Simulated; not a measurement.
# F12Bi2Ag, PBE: a self-consistent calculation at fixed positions

Program: an electronic-structure code (development build), plane waves with its own PAW datasets. The cell is strained, with displaced atoms. It was generated, and needn't be a real material.

## Input

Lengths are in Å, energies in eV and positions fractional. Keys for the starting density, mixing and convergence are left out.

```yaml
crystal:
  lattice:
    - [5.230898, 0.052786, 0.028528]
    - [2.407724, 4.94782, -0.08537]
    - [0.237632, 2.06503, 8.518297]
  atoms:
    - { symbol: F, position: [0.292897, 0.261422, 0.210551] }
    - { symbol: F, position: [0.698556, 0.748245, 0.771518] }
    - { symbol: F, position: [0.099346, 0.796764, 0.285309] }
    - { symbol: F, position: [0.865307, 0.205297, 0.722986] }
    - { symbol: F, position: [0.687332, 0.766118, 0.123953] }
    - { symbol: F, position: [0.305203, 0.239168, 0.875936] }
    - { symbol: F, position: [0.773072, 0.245925, 0.365337] }
    - { symbol: F, position: [0.234709, 0.734995, 0.638496] }
    - { symbol: Bi, position: [0.70659, 0.015621, 0.224982] }
    - { symbol: Bi, position: [0.261551, 0.981772, 0.779798] }
    - { symbol: F, position: [0.677833, 0.77653, 0.427941] }
    - { symbol: F, position: [0.32962, 0.242417, 0.574738] }
    - { symbol: F, position: [0.7782, 0.234669, 0.037347] }
    - { symbol: F, position: [0.18483, 0.755903, 0.943447] }
    - { symbol: Ag, position: [0.498199, 0.528067, 0.491382] }
kpoints:
  mp_grid: { grid: [4, 4, 2], shift: [0.5, 0.5, 0.5] }
magnetization:
  spin_polarized: false
scf:
  occupations: { method: fermi_dirac }
  lower_state_search: "off"
hamiltonian:
  pseudopotentials: { kind: paw }
  xc: pbe
basis:
  ecutwfc: 420
```

## Result

- Free energy: -42073.7005 eV per cell, -2804.9134 eV per atom (its zero depends on the PAW datasets)
- Energy extrapolated to zero smearing: -42073.6421 eV per cell
- Valence electrons: 133
- k-points at the start of the run: 16
- Spin: not polarised

Electrons near each atom are the smooth valence density's integral over a sphere (radii in Å: F 0.96, Bi 1.40, Ag 1.40). The spheres may overlap, only waves up to 11 Å⁻¹ are summed, and the values aren't ionic charges.

| Atom | Electrons |
|---|---|
| F 1 | 6.67 |
| F 2 | 6.63 |
| F 3 | 6.77 |
| F 4 | 6.74 |
| F 5 | 6.79 |
| F 6 | 6.73 |
| F 7 | 6.70 |
| F 8 | 6.72 |
| Bi 9 | 13.79 |
| Bi 10 | 13.60 |
| F 11 | 6.76 |
| F 12 | 6.67 |
| F 13 | 6.69 |
| F 14 | 6.75 |
| Ag 15 | 18.14 |

Long-wave Fourier components of the smooth valence density, as its integral over the cell times exp(-iG·r), in electrons:

| h k l | d, Å | Re | Im |
|---|---|---|---|
| 0 0 1 | 8.556 | -11.5 | 0.23 |
| 0 1 0 | 4.808 | 12.1 | 2.74 |
| 1 0 0 | 4.670 | -18.8 | 0.86 |
| 0 1 1 | 4.641 | 17.3 | -3.74 |
| 1 1 0 | 4.514 | 13.3 | 1.65 |
| 0 0 2 | 4.278 | -11.1 | 2.63 |
| 1 1 1 | 4.242 | 9.27 | 4.99 |
| 1 0 -1 | 4.220 | -9.16 | -2.47 |
| 1 0 1 | 3.989 | 40.4 | 1.37 |
| 0 1 -1 | 3.852 | 18.3 | -3.42 |
| 1 1 -1 | 3.783 | -34.9 | -0.04 |
| 0 1 2 | 3.606 | -33.8 | 1.39 |
| 1 1 2 | 3.345 | 21.4 | 2.80 |
| 1 0 -2 | 3.265 | -17.5 | -1.72 |

This state isn't known to be the ground state.
